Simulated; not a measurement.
# Nb2S2C, PBE: a self-consistent calculation at fixed positions

Program: an electronic-structure code (development build), plane waves with its own PAW datasets. The cell is disordered. It was generated, and needn't be a real material.

## Input

Lengths are in Å, energies in eV and positions fractional. Keys for the starting density, mixing and convergence are left out.

```yaml
crystal:
  lattice:
    - [3.450434, 0.127227, 1.281485]
    - [0.049286, 4.948617, -0.134571]
    - [-0.546514, -0.498479, 4.829031]
  atoms:
    - { symbol: Nb, position: [0.025487, 0.728948, 0.69141] }
    - { symbol: Nb, position: [0.532523, 0.200125, 0.567832] }
    - { symbol: S, position: [0.125403, 0.382894, 0.202998] }
    - { symbol: S, position: [0.39644, 0.942344, 0.072963] }
    - { symbol: C, position: [0.597617, 0.606685, 0.292384] }
kpoints:
  mp_grid: { grid: [5, 4, 4], shift: [0.0, 0.0, 0.0] }
magnetization:
  spin_polarized: false
scf:
  occupations: { method: fermi_dirac }
  lower_state_search: "off"
hamiltonian:
  pseudopotentials: { kind: paw }
  xc: pbe
basis:
  ecutwfc: 420
```

## Result

- Free energy: -11155.1222 eV per cell, -2231.0244 eV per atom (its zero depends on the PAW datasets)
- Energy extrapolated to zero smearing: -11155.0532 eV per cell
- Valence electrons: 42
- k-points at the start of the run: 42
- Spin: not polarised

Electrons near each atom are the smooth valence density's integral over a sphere (radii in Å: Nb 1.40, S 1.32, C 1.06). The spheres may overlap, only waves up to 11 Å⁻¹ are summed, and the values aren't ionic charges.

| Atom | Electrons |
|---|---|
| Nb 1 | 11.09 |
| Nb 2 | 11.08 |
| S 3 | 5.41 |
| S 4 | 5.39 |
| C 5 | 3.42 |

Long-wave Fourier components of the smooth valence density, as its integral over the cell times exp(-iG·r), in electrons:

| h k l | d, Å | Re | Im |
|---|---|---|---|
| 0 1 0 | 4.897 | 0.11 | 1.04 |
| 0 0 1 | 4.700 | -8.13 | 4.07 |
| 0 1 -1 | 3.661 | 5.08 | 1.04 |
| 1 0 0 | 3.571 | -2.39 | -2.42 |
| 1 0 1 | 3.248 | 2.10 | 1.36 |
| 0 1 1 | 3.173 | -3.08 | 6.28 |
| 1 1 0 | 2.983 | -3.68 | 9.03 |
| 1 -1 0 | 2.797 | -5.00 | -9.47 |
| 1 -1 1 | 2.754 | 10.3 | 3.15 |
| 1 1 1 | 2.662 | -11.4 | -6.64 |
| 1 0 -1 | 2.560 | 2.69 | -6.01 |
| 0 2 0 | 2.449 | -7.27 | -3.28 |
| 1 1 -1 | 2.396 | 7.89 | -8.37 |
| 0 0 2 | 2.350 | -1.96 | -8.30 |

This state isn't known to be the ground state.
